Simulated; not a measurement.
# CaAg, HSE06: a self-consistent calculation at fixed positions

Program: an electronic-structure code (development build), plane waves with its own PAW datasets. The cell is a known structure type with other elements put in, then strained and with its atoms displaced. It was generated, and needn't be a real material.

## Input

Lengths are in Å, energies in eV and positions fractional. Keys for the starting density, mixing and convergence are left out.

```yaml
crystal:
  lattice:
    - [3.822985, 0.001707, -0.000429]
    - [0.001707, 3.827244, -0.002881]
    - [-0.000429, -0.002881, 3.831353]
  atoms:
    - { symbol: Ca, position: [0.510696, 0.514427, 0.512283] }
    - { symbol: Ag, position: [0.9842, 0.989647, 0.014862] }
kpoints:
  mp_grid: { grid: [3, 3, 3], shift: [0, 0, 0] }
magnetization:
  spin_polarized: false
scf:
  occupations: { method: gaussian, width: 0.0497 }
hamiltonian:
  pseudopotentials: { kind: paw }
  xc: hse06
basis:
  ecutwfc: 420
```

## Result

The hybrid ran on the mesh above. Its free energy and density were then corrected to a 5×5×5 mesh, by adding the change that a PBE run showed between the two meshes.

- Free energy: -9411.8543 eV per cell, -4705.9271 eV per atom (its zero depends on the PAW datasets)
- Valence electrons: 29
- k-points at the start of the run: 14
- Spin: not polarised

Electrons near each atom are the smooth valence density's integral over a sphere (radii in Å: Ca 1.40, Ag 1.40). The spheres may overlap, only waves up to 11 Å⁻¹ are summed, and the values aren't ionic charges.

| Atom | Electrons |
|---|---|
| Ca 1 | 8.33 |
| Ag 2 | 18.01 |

Long-wave Fourier components of the smooth valence density, as the integral over the cell of the density times exp(-iG·r), in electrons:

| h k l | d, Å | Re | Im |
|---|---|---|---|
| 0 0 1 | 3.831 | 8.02 | -0.86 |
| 0 1 0 | 3.827 | 8.08 | 1.56 |
| 1 0 0 | 3.823 | 8.03 | 1.91 |
| 0 1 -1 | 2.710 | 16.6 | 1.77 |
| 1 0 -1 | 2.707 | 16.5 | 2.28 |
| 1 1 0 | 2.706 | 16.5 | 1.12 |
| 1 0 1 | 2.706 | 16.7 | -0.67 |
| 0 1 1 | 2.706 | 16.7 | -1.18 |
| 1 -1 0 | 2.704 | 16.7 | 0.52 |
| 1 1 -1 | 2.212 | 5.01 | 2.75 |
| 1 -1 1 | 2.210 | 5.30 | -0.34 |
| 1 1 1 | 2.209 | 5.40 | 1.64 |
| 1 -1 -1 | 2.208 | 5.25 | 0.79 |
| 0 0 2 | 1.916 | 11.1 | -1.98 |

This state isn't known to be the ground state.
